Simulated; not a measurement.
# Te4In4Br4, r2SCAN: a self-consistent calculation at fixed positions

Program: an electronic-structure code (development build), plane waves with its own PAW datasets. The cell is strained, with displaced atoms. It was generated, and needn't be a real material.

## Input

Lengths are in Å, energies in eV and positions fractional. Keys for the starting density, mixing and convergence are left out.

```yaml
crystal:
  lattice:
    - [7.317387, -0.035662, -0.015295]
    - [-0.036764, 7.598471, -0.028431]
    - [3.452589, -0.044642, 7.383139]
  atoms:
    - { symbol: Te, position: [0.776005, 0.141586, 0.456391] }
    - { symbol: Te, position: [0.718717, 0.632116, 0.052752] }
    - { symbol: Te, position: [0.2302, 0.872991, 0.55657] }
    - { symbol: Te, position: [0.262857, 0.37226, 0.94648] }
    - { symbol: In, position: [0.835421, 0.312398, 0.14869] }
    - { symbol: In, position: [0.658721, 0.806615, 0.412677] }
    - { symbol: In, position: [0.164761, 0.698859, 0.882027] }
    - { symbol: In, position: [0.381743, 0.201349, 0.604522] }
    - { symbol: Br, position: [0.762233, 0.091304, 0.935391] }
    - { symbol: Br, position: [0.740342, 0.602325, 0.571743] }
    - { symbol: Br, position: [0.203609, 0.898643, 0.100123] }
    - { symbol: Br, position: [0.25576, 0.41414, 0.427799] }
kpoints:
  mp_grid: { grid: [3, 3, 3], shift: [0.0, 0.0, 0.0] }
magnetization:
  spin_polarized: false
scf:
  occupations: { method: methfessel_paxton, width: 0.1633 }
  lower_state_search: "off"
hamiltonian:
  pseudopotentials: { kind: paw }
  xc: r2scan
basis:
  ecutwfc: 500
```

## Result

- Free energy: -61605.4482 eV per cell, -5133.7874 eV per atom (its zero depends on the PAW datasets)
- Energy extrapolated to zero smearing: -61605.4482 eV per cell
- Valence electrons: 144
- k-points at the start of the run: 14
- Spin: not polarised

Electrons near each atom are the smooth valence density's integral over a sphere (radii in Å: Te 1.40, In 1.40, Br 1.40). The spheres may overlap, only waves up to 11 Å⁻¹ are summed, and the values aren't ionic charges.

| Atom | Electrons |
|---|---|
| Te 1 | 14.21 |
| Te 2 | 14.05 |
| Te 3 | 14.10 |
| Te 4 | 14.14 |
| In 5 | 11.41 |
| In 6 | 11.55 |
| In 7 | 11.46 |
| In 8 | 11.45 |
| Br 9 | 6.08 |
| Br 10 | 6.23 |
| Br 11 | 6.14 |
| Br 12 | 6.08 |

Long-wave Fourier components of the smooth valence density, as the integral over the cell of the density times exp(-iG·r), in electrons:

| h k l | d, Å | Re | Im |
|---|---|---|---|
| 0 1 0 | 7.598 | -1.27 | 0.30 |
| 0 0 1 | 7.390 | -4.04 | -0.49 |
| 1 0 0 | 6.635 | -1.18 | 1.70 |
| 1 0 1 | 6.478 | 44.8 | -5.79 |
| 0 1 -1 | 5.318 | -26.0 | 0.59 |
| 0 1 1 | 5.278 | -31.0 | 3.10 |
| 1 -1 0 | 5.012 | -3.38 | -0.58 |
| 1 1 0 | 4.984 | 1.17 | 1.60 |
| 1 -1 1 | 4.959 | 17.1 | 1.33 |
| 1 1 1 | 4.901 | -18.2 | -1.41 |
| 1 0 -1 | 4.144 | -15.0 | -0.23 |
| 1 0 2 | 4.030 | -1.52 | 3.90 |
| 0 2 0 | 3.799 | -25.6 | 1.79 |
| 0 0 2 | 3.695 | 48.3 | -2.58 |

This state isn't known to be the ground state.
